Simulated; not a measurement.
# CH4, r2SCAN: a self-consistent calculation at fixed positions

Program: an electronic-structure code (development build), plane waves with its own PAW datasets. The system is an isolated atom, molecule or cluster in a periodic box.

## Input

Lengths are in Å, energies in eV and positions fractional. Keys for the starting density, mixing and convergence are left out.

```yaml
crystal:
  lattice:
    - [9.03948, 0.0, 0.0]
    - [0.0, 9.536196, 0.0]
    - [0.0, 0.0, 9.348487]
  atoms:
    - { symbol: C, position: [0.468628014, 0.493721714, 0.480813952] }
    - { symbol: H, position: [0.433275381, 0.40259586, 0.410679625] }
    - { symbol: H, position: [0.433871114, 0.466419576, 0.589320375] }
    - { symbol: H, position: [0.575281645, 0.492206719, 0.489842915] }
    - { symbol: H, position: [0.424718355, 0.59740414, 0.449876922] }
kpoints:
  mp_grid: { grid: [1, 1, 1], shift: [0.0, 0.0, 0.0] }
magnetization:
  spin_polarized: false
scf:
  occupations: { method: fixed }
  lower_state_search: "off"
hamiltonian:
  pseudopotentials: { kind: paw }
  xc: r2scan
basis:
  ecutwfc: 500
```

## Result

- Free energy: -316.2770 eV per cell, -63.2554 eV per atom (its zero depends on the PAW datasets)
- Valence electrons: 8
- k-points at the start of the run: 1
- Spin: not polarised

Electrons near each atom are the smooth valence density's integral over a sphere (radii in Å: C 1.06, H 0.66). The spheres may overlap, only waves up to 11 Å⁻¹ are summed, and the values aren't ionic charges.

| Atom | Electrons |
|---|---|
| C 1 | 4.68 |
| H 2 | 0.82 |
| H 3 | 0.87 |
| H 4 | 1.05 |
| H 5 | 0.85 |

Long-wave Fourier components of the smooth valence density, as its integral over the cell times exp(-iG·r), in electrons:

| h k l | d, Å | Re | Im |
|---|---|---|---|
| 0 1 0 | 9.536 | -7.28 | -0.39 |
| 0 0 1 | 9.348 | -7.25 | -0.82 |
| 1 0 0 | 9.040 | -7.15 | -1.52 |
| 0 1 1 | 6.676 | 6.58 | 0.96 |
| 0 1 -1 | 6.676 | 6.65 | -0.37 |
| 1 1 0 | 6.561 | 6.45 | 1.67 |
| 1 -1 0 | 6.561 | 6.58 | 0.95 |
| 1 0 1 | 6.498 | 6.31 | 2.04 |
| 1 0 -1 | 6.498 | 6.66 | 0.58 |
| 1 1 1 | 5.370 | -5.73 | -2.01 |
| 1 1 -1 | 5.370 | -6.06 | -0.82 |
| 1 -1 1 | 5.370 | -5.87 | -1.46 |
| 1 -1 -1 | 5.370 | -6.06 | -0.26 |
| 0 2 0 | 4.768 | 5.50 | 0.67 |

This state isn't known to be the ground state.
